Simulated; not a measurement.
# Mg2N4Be4Ru3TmB2, PBE: a self-consistent calculation at fixed positions

Program: an electronic-structure code (development build), plane waves with its own PAW datasets. The cell is a stack of two films. It was generated, and needn't be a real material.

## Input

Lengths are in Å, energies in eV and positions fractional. Keys for the starting density, mixing and convergence are left out.

```yaml
crystal:
  lattice:
    - [2.979817, 0.03357, 0.001398]
    - [-0.059345, -5.20047, -0.108863]
    - [0.004779, 0.21052, 10.219471]
  atoms:
    - { symbol: Mg, position: [0.483902, 0.800992, 0.039047] }
    - { symbol: Mg, position: [0.991248, 0.7974, 0.277543] }
    - { symbol: "N", position: [0.980382, 0.072996, 0.119261] }
    - { symbol: "N", position: [0.485229, 0.07531, 0.361119] }
    - { symbol: "N", position: [0.469328, 0.525408, 0.20265] }
    - { symbol: "N", position: [0.972934, 0.529604, 0.438825] }
    - { symbol: Be, position: [0.9841, 0.428879, 0.117555] }
    - { symbol: Be, position: [0.489582, 0.425749, 0.35767] }
    - { symbol: Be, position: [0.480673, 0.181399, 0.203206] }
    - { symbol: Be, position: [0.985849, 0.180773, 0.439939] }
    - { symbol: Ru, position: [0.4834, 0.593732, 0.835474] }
    - { symbol: Ru, position: [0.499621, 0.094353, 0.833673] }
    - { symbol: Ru, position: [0.503356, 0.335991, 0.593354] }
    - { symbol: Tm, position: [0.996505, 0.831228, 0.595976] }
    - { symbol: B, position: [0.997481, 0.347099, 0.756406] }
    - { symbol: B, position: [0.990117, 0.849031, 0.914418] }
kpoints:
  mp_grid: { grid: [6, 4, 2], shift: [0.0, 0.5, 0.0] }
magnetization:
  spin_polarized: false
scf:
  occupations: { method: fermi_dirac }
  lower_state_search: "off"
hamiltonian:
  pseudopotentials: { kind: paw }
  xc: pbe
basis:
  ecutwfc: 420
```

## Result

- Free energy: -36617.3606 eV per cell, -2288.5850 eV per atom (its zero depends on the PAW datasets)
- Energy extrapolated to zero smearing: -36617.1013 eV per cell
- Valence electrons: 125
- k-points at the start of the run: 24
- Spin: not polarised

Electrons near each atom are the smooth valence density's integral over a sphere (radii in Å: Mg 1.40, N 1.02, Be 1.31, Ru 1.40, Tm 1.40, B 1.15). The spheres may overlap, only waves up to 11 Å⁻¹ are summed, and the values aren't ionic charges.

| Atom | Electrons |
|---|---|
| Mg 1 | 10.20 |
| Mg 2 | 9.66 |
| N 3 | 4.96 |
| N 4 | 5.05 |
| N 5 | 5.14 |
| N 6 | 5.03 |
| Be 7 | 2.76 |
| Be 8 | 3.77 |
| Be 9 | 3.58 |
| Be 10 | 3.44 |
| Ru 11 | 15.78 |
| Ru 12 | 15.61 |
| Ru 13 | 15.42 |
| Tm 14 | 21.18 |
| B 15 | 3.26 |
| B 16 | 3.27 |

Long-wave Fourier components of the smooth valence density, as its integral over the cell times exp(-iG·r), in electrons:

| h k l | d, Å | Re | Im |
|---|---|---|---|
| 0 0 1 | 10.213 | -8.81 | 21.3 |
| 0 1 0 | 5.196 | 6.07 | 16.2 |
| 0 0 2 | 5.106 | -3.72 | -5.61 |
| 0 1 -1 | 4.711 | 0.21 | 4.24 |
| 0 1 1 | 4.555 | 6.73 | 2.19 |
| 0 1 -2 | 3.720 | -2.70 | 6.76 |
| 0 1 2 | 3.569 | 7.22 | 0.80 |
| 0 0 3 | 3.404 | -10.5 | 22.0 |
| 1 0 0 | 2.979 | -10.3 | -0.68 |
| 0 1 -3 | 2.903 | 18.8 | 7.86 |
| 1 0 1 | 2.860 | -20.2 | -14.8 |
| 1 0 -1 | 2.860 | -20.8 | 11.1 |
| 0 1 3 | 2.795 | -3.07 | 11.0 |
| 1 -1 0 | 2.610 | 10.7 | -19.2 |

This state isn't known to be the ground state.
